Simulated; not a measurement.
# KAg2PS4, PBE: a self-consistent calculation at fixed positions

Program: an electronic-structure code (development build), plane waves with its own PAW datasets. The cell is strained, with displaced atoms. It was generated, and needn't be a real material.

## Input

Lengths are in Å, energies in eV and positions fractional. Keys for the starting density, mixing and convergence are left out.

```yaml
crystal:
  lattice:
    - [-3.340548, 3.293911, 4.09449]
    - [3.30167, -3.328311, 4.090846]
    - [3.352498, 3.340261, -4.12248]
  atoms:
    - { symbol: K, position: [0.505172, 0.488622, 0.003152] }
    - { symbol: Ag, position: [0.756315, 0.247935, 0.496644] }
    - { symbol: Ag, position: [0.240502, 0.744596, 0.497754] }
    - { symbol: P, position: [0.006963, 0.995647, 0.997113] }
    - { symbol: S, position: [0.32798, 0.324583, 0.366508] }
    - { symbol: S, position: [0.686763, 0.039385, 0.009357] }
    - { symbol: S, position: [0.958623, 0.946014, 0.629582] }
    - { symbol: S, position: [0.030751, 0.674629, 0.987638] }
kpoints:
  mp_grid: { grid: [4, 4, 4], shift: [0.5, 0.5, 0.5] }
magnetization:
  spin_polarized: false
scf:
  occupations: { method: fermi_dirac }
  lower_state_search: "off"
hamiltonian:
  pseudopotentials: { kind: paw }
  xc: pbe
basis:
  ecutwfc: 420
```

## Result

- Free energy: -21086.5834 eV per cell, -2635.8229 eV per atom (its zero depends on the PAW datasets)
- Energy extrapolated to zero smearing: -21086.5833 eV per cell
- Valence electrons: 76
- k-points at the start of the run: 32
- Spin: not polarised

Electrons near each atom are the smooth valence density's integral over a sphere (radii in Å: K 1.40, Ag 1.40, P 1.39, S 1.32). The spheres may overlap, only waves up to 11 Å⁻¹ are summed, and the values aren't ionic charges.

| Atom | Electrons |
|---|---|
| K 1 | 7.84 |
| Ag 2 | 18.01 |
| Ag 3 | 17.99 |
| P 4 | 5.55 |
| S 5 | 5.45 |
| S 6 | 5.46 |
| S 7 | 5.48 |
| S 8 | 5.53 |

Long-wave Fourier components of the smooth valence density, as the integral over the cell of the density times exp(-iG·r), in electrons:

| h k l | d, Å | Re | Im |
|---|---|---|---|
| 1 0 -1 | 5.187 | -0.79 | -0.13 |
| 0 1 -1 | 5.175 | 2.10 | -0.24 |
| 0 1 0 | 5.139 | 0.56 | -0.03 |
| 1 0 0 | 5.133 | 2.88 | 0.58 |
| 0 0 1 | 4.706 | -19.0 | -0.63 |
| 1 -1 0 | 4.690 | -18.5 | -0.87 |
| 1 1 -1 | 4.092 | -24.0 | -0.18 |
| 1 -1 -1 | 3.327 | 26.2 | -1.13 |
| 1 -1 1 | 3.317 | 27.0 | -0.52 |
| 1 1 -2 | 3.108 | 32.4 | 9.28 |
| 2 0 -1 | 3.085 | 31.8 | -8.98 |
| 0 2 -1 | 3.082 | 32.4 | -7.00 |
| 1 1 0 | 3.069 | 31.9 | 10.1 |
| 1 0 -2 | 2.810 | -3.59 | 4.72 |

This state isn't known to be the ground state.
